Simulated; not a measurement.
# CdGd2, a composed functional +U: a self-consistent calculation at fixed positions

Program: an electronic-structure code (development build), plane waves with its own PAW datasets. The cell is a known structure type with other elements put in, at an estimated volume. It was generated, and needn't be a real material.

## Input

Lengths are in Å, energies in eV and positions fractional. Keys for the starting density, mixing and convergence are left out.

```yaml
crystal:
  lattice:
    - [0.0, 3.254581, 3.254581]
    - [3.254581, 0.0, 3.254581]
    - [3.254581, 3.254581, 0.0]
  atoms:
    - { symbol: Cd, position: [0.0, 0.0, 0.0] }
    - { symbol: Gd, position: [0.25, 0.25, 0.25] }
    - { symbol: Gd, position: [0.75, 0.75, 0.75] }
kpoints:
  mp_grid: { grid: [5, 5, 5], shift: [0.0, 0.0, 0.0] }
magnetization:
  spin_polarized: false
scf:
  occupations: { method: fermi_dirac }
hamiltonian:
  pseudopotentials: { kind: paw }
  xc: { exchange: { pbe: 0.53, slater: 0.47 }, correlation: pbesol }
  hubbard:
    projectors: all-electron-ortho-atomic
    sites: [{ species: Cd, l: d, u_eff: 7.69 }]
basis:
  ecutwfc: 420
```

## Result

- Free energy: -26585.4280 eV per cell, -8861.8093 eV per atom (its zero depends on the PAW datasets)
- Energy extrapolated to zero smearing: -26584.6902 eV per cell
- Valence electrons: 56
- k-points at the start of the run: 10
- Spin: not polarised

Electrons near each atom are the smooth valence density's integral over a sphere (radii in Å: Cd 1.40, Gd 1.40). The spheres may overlap, only waves up to 11 Å⁻¹ are summed, and the values aren't ionic charges.

| Atom | Electrons |
|---|---|
| Cd 1 | 19.39 |
| Gd 2 | 16.14 |
| Gd 3 | 16.14 |

Eigenvalues of the Hubbard occupation matrices (for one spin):

- Cd 1 4d: 0.99 0.99 0.99 0.99 0.99

Long-wave Fourier components of the smooth valence density, as its integral over the cell times exp(-iG·r), in electrons:

| h k l | d, Å | Re | Im |
|---|---|---|---|
| 0 0 1 | 3.758 | 15.3 | 0.00 |
| 0 1 0 | 3.758 | 15.3 | 0.00 |
| 1 0 0 | 3.758 | 15.3 | 0.00 |
| 1 1 1 | 3.758 | 15.3 | 0.00 |
| 0 1 1 | 3.255 | -8.24 | 0.00 |
| 1 0 1 | 3.255 | -8.24 | 0.00 |
| 1 1 0 | 3.255 | -8.24 | 0.00 |
| 0 1 -1 | 2.301 | 26.8 | 0.00 |
| 1 0 -1 | 2.301 | 26.8 | 0.00 |
| 1 1 2 | 2.301 | 26.8 | 0.00 |
| 1 2 1 | 2.301 | 26.8 | 0.00 |
| 1 -1 0 | 2.301 | 26.8 | 0.00 |
| 2 1 1 | 2.301 | 26.8 | 0.00 |
| 1 1 -1 | 1.963 | 8.87 | 0.00 |

This state isn't known to be the ground state.
